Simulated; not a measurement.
# Cu2O4H4, r2SCAN: a self-consistent calculation at fixed positions

Program: an electronic-structure code (development build), plane waves with its own PAW datasets. The cell is strained, with displaced atoms. It was generated, and needn't be a real material.

## Input

Lengths are in Å, energies in eV and positions fractional. Keys for the starting density, mixing and convergence are left out.

```yaml
crystal:
  lattice:
    - [2.956158, 0.007884, 0.008172]
    - [1.463909, -5.232529, 0.053757]
    - [-0.014575, 0.049295, -5.336654]
  atoms:
    - { symbol: Cu, position: [0.179321, 0.620539, 0.748081] }
    - { symbol: Cu, position: [0.801517, 0.354869, 0.262199] }
    - { symbol: O, position: [0.577212, 0.889344, 0.736035] }
    - { symbol: O, position: [0.45292, 0.105063, 0.232017] }
    - { symbol: O, position: [0.79925, 0.403989, 0.809286] }
    - { symbol: O, position: [0.214226, 0.599588, 0.284232] }
    - { symbol: H, position: [0.474681, 0.988832, 0.609079] }
    - { symbol: H, position: [0.490991, 0.017221, 0.082753] }
    - { symbol: H, position: [0.872097, 0.210565, 0.812574] }
    - { symbol: H, position: [0.155858, 0.810293, 0.302143] }
kpoints:
  mp_grid: { grid: [6, 4, 4], shift: [0.0, 0.0, 0.0] }
magnetization:
  spin_polarized: false
scf:
  occupations: { method: fermi_dirac, width: 0.0827 }
  lower_state_search: "off"
hamiltonian:
  pseudopotentials: { kind: paw }
  xc: r2scan
basis:
  ecutwfc: 500
```

## Result

- Free energy: -15597.2174 eV per cell, -1559.7217 eV per atom (its zero depends on the PAW datasets)
- Energy extrapolated to zero smearing: -15597.1693 eV per cell
- Valence electrons: 66
- k-points at the start of the run: 52
- Spin: not polarised

Electrons near each atom are the smooth valence density's integral over a sphere (radii in Å: Cu 1.40, O 0.95, H 0.66). The spheres may overlap, only waves up to 11 Å⁻¹ are summed, and the values aren't ionic charges.

| Atom | Electrons |
|---|---|
| Cu 1 | 18.95 |
| Cu 2 | 18.94 |
| O 3 | 5.94 |
| O 4 | 5.92 |
| O 5 | 5.83 |
| O 6 | 5.73 |
| H 7 | 1.32 |
| H 8 | 1.21 |
| H 9 | 0.92 |
| H 10 | 0.74 |

Long-wave Fourier components of the smooth valence density, as the integral over the cell of the density times exp(-iG·r), in electrons:

| h k l | d, Å | Re | Im |
|---|---|---|---|
| 0 0 1 | 5.336 | -0.42 | -0.11 |
| 0 1 0 | 5.236 | -21.3 | -1.54 |
| 0 1 -1 | 3.773 | 23.3 | -0.25 |
| 0 1 1 | 3.703 | -22.4 | -3.78 |
| 1 0 0 | 2.849 | 4.40 | 1.18 |
| 1 1 0 | 2.841 | 6.70 | 1.95 |
| 0 0 2 | 2.668 | -42.4 | 4.29 |
| 0 2 0 | 2.618 | 2.05 | -0.31 |
| 1 1 -1 | 2.518 | 13.4 | 2.76 |
| 1 0 -1 | 2.514 | -14.1 | -0.75 |
| 1 0 1 | 2.513 | 13.6 | 3.27 |
| 1 1 1 | 2.497 | -14.7 | -5.14 |
| 0 1 -2 | 2.395 | 14.1 | 6.68 |
| 0 2 -1 | 2.368 | -11.0 | -3.62 |

This state isn't known to be the ground state.
